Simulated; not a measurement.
# O8Se2Cd2, a composed functional: a self-consistent calculation at fixed positions

Program: an electronic-structure code (development build), plane waves with its own PAW datasets. The cell is a known structure type with other elements put in, at an estimated volume. It was generated, and needn't be a real material.

## Input

Lengths are in Å, energies in eV and positions fractional. Keys for the starting density, mixing and convergence are left out.

```yaml
crystal:
  lattice:
    - [4.828202, 0.0, 0.0]
    - [0.0, 4.84968, 0.0]
    - [0.0, 0.0, 6.739258]
  atoms:
    - { symbol: O, position: [0.36, 0.6703, 0.0] }
    - { symbol: O, position: [0.64, 0.1703, 0.5] }
    - { symbol: Se, position: [0.6657, 0.7306, 0.0] }
    - { symbol: Se, position: [0.3343, 0.2306, 0.5] }
    - { symbol: O, position: [0.7009, 0.0421, 0.0] }
    - { symbol: O, position: [0.2991, 0.5421, 0.5] }
    - { symbol: Cd, position: [0.14161, 0.25, 0.0] }
    - { symbol: Cd, position: [0.85839, 0.75, 0.5] }
    - { symbol: O, position: [0.8052, 0.6013, 0.1798] }
    - { symbol: O, position: [0.8052, 0.6013, 0.8202] }
    - { symbol: O, position: [0.1948, 0.1013, 0.6798] }
    - { symbol: O, position: [0.1948, 0.1013, 0.3202] }
kpoints:
  mp_grid: { grid: [4, 4, 3], shift: [0.5, 0.5, 0.5] }
magnetization:
  spin_polarized: false
scf:
  occupations: { method: fermi_dirac }
  lower_state_search: "off"
hamiltonian:
  pseudopotentials: { kind: paw }
  xc: { exchange: { b88: 0.58, rpbe: 0.42 }, correlation: lyp }
basis:
  ecutwfc: 420
```

## Result

- Free energy: -32028.4835 eV per cell, -2669.0403 eV per atom (its zero depends on the PAW datasets)
- Energy extrapolated to zero smearing: -32028.4835 eV per cell
- Valence electrons: 120
- k-points at the start of the run: 8
- Spin: not polarised

Electrons near each atom are the smooth valence density's integral over a sphere (radii in Å: O 0.95, Se 1.40, Cd 1.40). The spheres may overlap, only waves up to 11 Å⁻¹ are summed, and the values aren't ionic charges.

| Atom | Electrons |
|---|---|
| O 1 | 6.05 |
| O 2 | 6.05 |
| Se 3 | 20.77 |
| Se 4 | 20.77 |
| O 5 | 6.02 |
| O 6 | 6.02 |
| Cd 7 | 18.47 |
| Cd 8 | 18.47 |
| O 9 | 6.03 |
| O 10 | 6.03 |
| O 11 | 6.03 |
| O 12 | 6.03 |

Long-wave Fourier components of the smooth valence density, as the integral over the cell of the density times exp(-iG·r), in electrons:

| h k l | d, Å | Re | Im |
|---|---|---|---|
| 1 0 0 | 4.828 | 4.95 | 0.00 |
| 0 1 1 | 3.936 | -5.01 | 4.60 |
| 0 1 -1 | 3.936 | -5.01 | 4.60 |
| 1 0 1 | 3.925 | 0.00 | 6.92 |
| 1 0 -1 | 3.925 | 0.00 | 6.92 |
| 1 1 0 | 3.422 | -43.6 | -4.50 |
| 1 -1 0 | 3.422 | 43.6 | -4.50 |
| 0 0 2 | 3.370 | 58.0 | 0.00 |
| 1 1 1 | 3.051 | -0.75 | -30.5 |
| 1 1 -1 | 3.051 | -0.75 | -30.5 |
| 1 -1 1 | 3.051 | -0.75 | 30.5 |
| 1 -1 -1 | 3.051 | -0.75 | 30.5 |
| 1 0 2 | 2.763 | -5.88 | 0.00 |
| 1 0 -2 | 2.763 | -5.88 | 0.00 |

This state isn't known to be the ground state.
